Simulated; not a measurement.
# Eu2Ge2Cd2S8Hg, PBE: a self-consistent calculation at fixed positions

Program: an electronic-structure code (development build), plane waves with its own PAW datasets. The cell is a crystal's, with a point defect. It was generated, and needn't be a real material.

## Input

Lengths are in Å, energies in eV and positions fractional. Keys for the starting density, mixing and convergence are left out.

```yaml
crystal:
  lattice:
    - [-11.196178, 0.067127, 0.135998]
    - [-0.009329, -5.201665, 3.299979]
    - [-0.075865, 5.198903, 3.295608]
  atoms:
    - { symbol: Eu, position: [0.002914, 0.954194, 0.991201] }
    - { symbol: Eu, position: [0.489574, 0.020306, 0.021172] }
    - { symbol: Ge, position: [0.770939, 0.701627, 0.317828] }
    - { symbol: Ge, position: [0.247794, 0.32182, 0.707963] }
    - { symbol: Cd, position: [0.760405, 0.407297, 0.725762] }
    - { symbol: Cd, position: [0.262422, 0.681841, 0.378703] }
    - { symbol: S, position: [0.92642, 0.523388, 0.045308] }
    - { symbol: S, position: [0.087258, 0.067684, 0.523233] }
    - { symbol: S, position: [0.594403, 0.543063, 0.020789] }
    - { symbol: S, position: [0.421769, 0.105793, 0.549569] }
    - { symbol: S, position: [0.764772, 0.08307, 0.309752] }
    - { symbol: S, position: [0.249609, 0.268765, 0.108547] }
    - { symbol: S, position: [0.759398, 0.822515, 0.720929] }
    - { symbol: S, position: [0.239877, 0.667723, 0.802405] }
    - { symbol: Hg, position: [0.021134, 0.407367, 0.501916] }
kpoints:
  mp_grid: { grid: [2, 3, 3], shift: [0.5, 0.5, 0.0] }
magnetization:
  spin_polarized: false
scf:
  occupations: { method: fermi_dirac }
  lower_state_search: "off"
hamiltonian:
  pseudopotentials: { kind: paw }
  xc: pbe
basis:
  ecutwfc: 420
```

## Result

- Free energy: -63656.9865 eV per cell, -4243.7991 eV per atom (its zero depends on the PAW datasets)
- Energy extrapolated to zero smearing: -63656.0354 eV per cell
- Valence electrons: 170
- k-points at the start of the run: 9
- Spin: not polarised

Electrons near each atom are the smooth valence density's integral over a sphere (radii in Å: Eu 1.40, Ge 1.40, Cd 1.40, S 1.32, Hg 1.40). The spheres may overlap, only waves up to 11 Å⁻¹ are summed, and the values aren't ionic charges.

| Atom | Electrons |
|---|---|
| Eu 1 | 14.64 |
| Eu 2 | 14.59 |
| Ge 3 | 12.94 |
| Ge 4 | 13.37 |
| Cd 5 | 18.81 |
| Cd 6 | 18.66 |
| S 7 | 5.30 |
| S 8 | 5.43 |
| S 9 | 5.24 |
| S 10 | 5.22 |
| S 11 | 5.30 |
| S 12 | 5.30 |
| S 13 | 5.30 |
| S 14 | 5.62 |
| Hg 15 | 18.76 |

Long-wave Fourier components of the smooth valence density, as its integral over the cell times exp(-iG·r), in electrons:

| h k l | d, Å | Re | Im |
|---|---|---|---|
| 1 0 0 | 11.193 | 22.3 | -3.83 |
| 2 0 0 | 5.596 | -23.9 | 4.54 |
| 0 1 0 | 5.572 | -16.2 | -1.99 |
| 0 0 1 | 5.566 | -10.5 | 6.91 |
| 0 1 -1 | 5.200 | 1.69 | 16.1 |
| 1 0 1 | 5.040 | -19.7 | 12.7 |
| 1 1 0 | 5.017 | -18.9 | -7.63 |
| 1 -1 0 | 4.959 | -10.7 | -1.10 |
| 1 0 -1 | 4.930 | -12.8 | 8.06 |
| 1 -1 1 | 4.738 | 27.4 | -17.8 |
| 1 1 -1 | 4.694 | -3.01 | 6.80 |
| 2 0 1 | 4.003 | 30.8 | -6.59 |
| 2 1 0 | 3.978 | 30.5 | -12.2 |
| 2 -1 0 | 3.920 | 39.1 | 15.9 |

This state isn't known to be the ground state.
